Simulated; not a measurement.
# Fe2N4C2, PBE: a self-consistent calculation at fixed positions

Program: an electronic-structure code (development build), plane waves with its own PAW datasets. The cell is strained, with displaced atoms. It was generated, and needn't be a real material.

## Input

Lengths are in Å, energies in eV and positions fractional. Keys for the starting density, mixing and convergence are left out.

```yaml
crystal:
  lattice:
    - [1.586276, 2.801522, 0.036539]
    - [-1.655668, 2.841585, 0.084852]
    - [-0.13894, 0.201554, 9.494213]
  atoms:
    - { symbol: Fe, position: [0.993989, 0.99711, 0.49719] }
    - { symbol: Fe, position: [0.004325, 0.001328, 0.997923] }
    - { symbol: "N", position: [0.664369, 0.671615, 0.378403] }
    - { symbol: "N", position: [0.342255, 0.325584, 0.880454] }
    - { symbol: "N", position: [0.665924, 0.667808, 0.121023] }
    - { symbol: "N", position: [0.340283, 0.327835, 0.622898] }
    - { symbol: C, position: [0.664735, 0.673098, 0.249272] }
    - { symbol: C, position: [0.336955, 0.338342, 0.75145] }
kpoints:
  mp_grid: { grid: [6, 6, 2], shift: [0.5, 0.0, 0.5] }
magnetization:
  spin_polarized: false
scf:
  occupations: { method: fermi_dirac, width: 0.0438 }
  lower_state_search: "off"
hamiltonian:
  pseudopotentials: { kind: paw }
  xc: pbe
basis:
  ecutwfc: 420
```

## Result

- Free energy: -10994.7443 eV per cell, -1374.3430 eV per atom (its zero depends on the PAW datasets)
- Energy extrapolated to zero smearing: -10994.7101 eV per cell
- Valence electrons: 60
- k-points at the start of the run: 36
- Spin: not polarised

Electrons near each atom are the smooth valence density's integral over a sphere (radii in Å: Fe 1.40, N 1.02, C 1.06). The spheres may overlap, only waves up to 11 Å⁻¹ are summed, and the values aren't ionic charges.

| Atom | Electrons |
|---|---|
| Fe 1 | 15.46 |
| Fe 2 | 15.50 |
| N 3 | 5.31 |
| N 4 | 5.32 |
| N 5 | 5.32 |
| N 6 | 5.30 |
| C 7 | 5.27 |
| C 8 | 5.26 |

Long-wave Fourier components of the smooth valence density, as the integral over the cell of the density times exp(-iG·r), in electrons:

| h k l | d, Å | Re | Im |
|---|---|---|---|
| 0 0 1 | 9.485 | 0.13 | -0.07 |
| 0 0 2 | 4.742 | 22.2 | 0.86 |
| 0 0 3 | 3.162 | 0.12 | -0.16 |
| 0 1 0 | 2.838 | 14.0 | 0.11 |
| 1 1 0 | 2.819 | 13.6 | 0.36 |
| 1 0 0 | 2.781 | 13.1 | 0.27 |
| 0 1 1 | 2.755 | 11.0 | -0.46 |
| 1 1 1 | 2.734 | -10.8 | -0.81 |
| 0 1 -1 | 2.685 | -10.8 | -0.29 |
| 1 1 -1 | 2.672 | 10.5 | -1.11 |
| 1 0 -1 | 2.671 | -10.4 | -0.50 |
| 1 0 1 | 2.666 | 10.3 | -0.92 |
| 0 1 2 | 2.487 | 21.7 | 0.76 |
| 1 1 2 | 2.469 | 21.4 | 0.73 |

This state isn't known to be the ground state. Spin polarisation was switched off, and a magnetic state may lie much lower.
